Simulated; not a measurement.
# Am, a composed functional: a self-consistent calculation at fixed positions

Program: an electronic-structure code (development build), plane waves with its own PAW datasets. The cell is a known structure type with other elements put in, at an estimated volume. It was generated, and needn't be a real material.

## Input

Lengths are in Å, energies in eV and positions fractional. Keys for the starting density, mixing and convergence are left out.

```yaml
crystal:
  lattice:
    - [-2.074528, 2.074528, 1.711419]
    - [2.074528, -2.074528, 1.711419]
    - [2.074528, 2.074528, -1.711419]
  atoms:
    - { symbol: Am, position: [0.0, 0.0, 0.0], spin: 6.0 }
kpoints:
  mp_grid: { grid: [7, 7, 6], shift: [0, 0, 0] }
magnetization:
  spin_polarized: true
scf:
  occupations: { method: gaussian, width: 0.1692 }
hamiltonian:
  pseudopotentials: { kind: paw }
  xc: { exchange: pbesol, correlation: pbesol, exx: { coeff: 0.447 } }
basis:
  ecutwfc: 420
```

## Result

- Free energy: -15504.3649 eV per cell, -15504.3649 eV per atom (its zero depends on the PAW datasets)
- Energy extrapolated to zero smearing: -15504.3649 eV per cell
- Valence electrons: 17
- k-points at the start of the run: 88
- Spin: collinear
- Total spin moment of the cell: about 7.4 μB

Electrons near each atom are the smooth valence density's integral over a sphere (radii in Å: Am 1.40). The spheres may overlap, only waves up to 11 Å⁻¹ are summed, and the values aren't ionic charges. The spin moments are the program's own, from other spheres that don't overlap.

| Atom | Electrons | Spin moment, μB |
|---|---|---|
| Am 1 | 14.61 | 6.94 |

Long-wave Fourier components of the smooth valence density, as the integral over the cell of the density times exp(-iG·r), in electrons:

| h k l | d, Å | Re | Im |
|---|---|---|---|
| 0 0 1 | 2.934 | 8.49 | 0.00 |
| 1 -1 0 | 2.934 | 8.48 | 0.00 |
| 0 1 0 | 2.640 | 7.51 | 0.00 |
| 0 1 -1 | 2.640 | 7.52 | 0.00 |
| 1 0 0 | 2.640 | 7.51 | 0.00 |
| 1 0 -1 | 2.640 | 7.52 | 0.00 |
| 1 -1 1 | 2.075 | 5.18 | 0.00 |
| 1 -1 -1 | 2.075 | 5.18 | 0.00 |
| 1 1 -1 | 1.711 | 3.31 | 0.00 |
| 0 1 1 | 1.631 | 2.87 | 0.00 |
| 0 1 -2 | 1.631 | 2.87 | 0.00 |
| 1 0 1 | 1.631 | 2.87 | 0.00 |
| 1 0 -2 | 1.631 | 2.87 | 0.00 |
| 1 -2 0 | 1.631 | 2.87 | 0.00 |

This state isn't known to be the ground state. An open f shell has many self-consistent states, and a run often ends in a higher one.
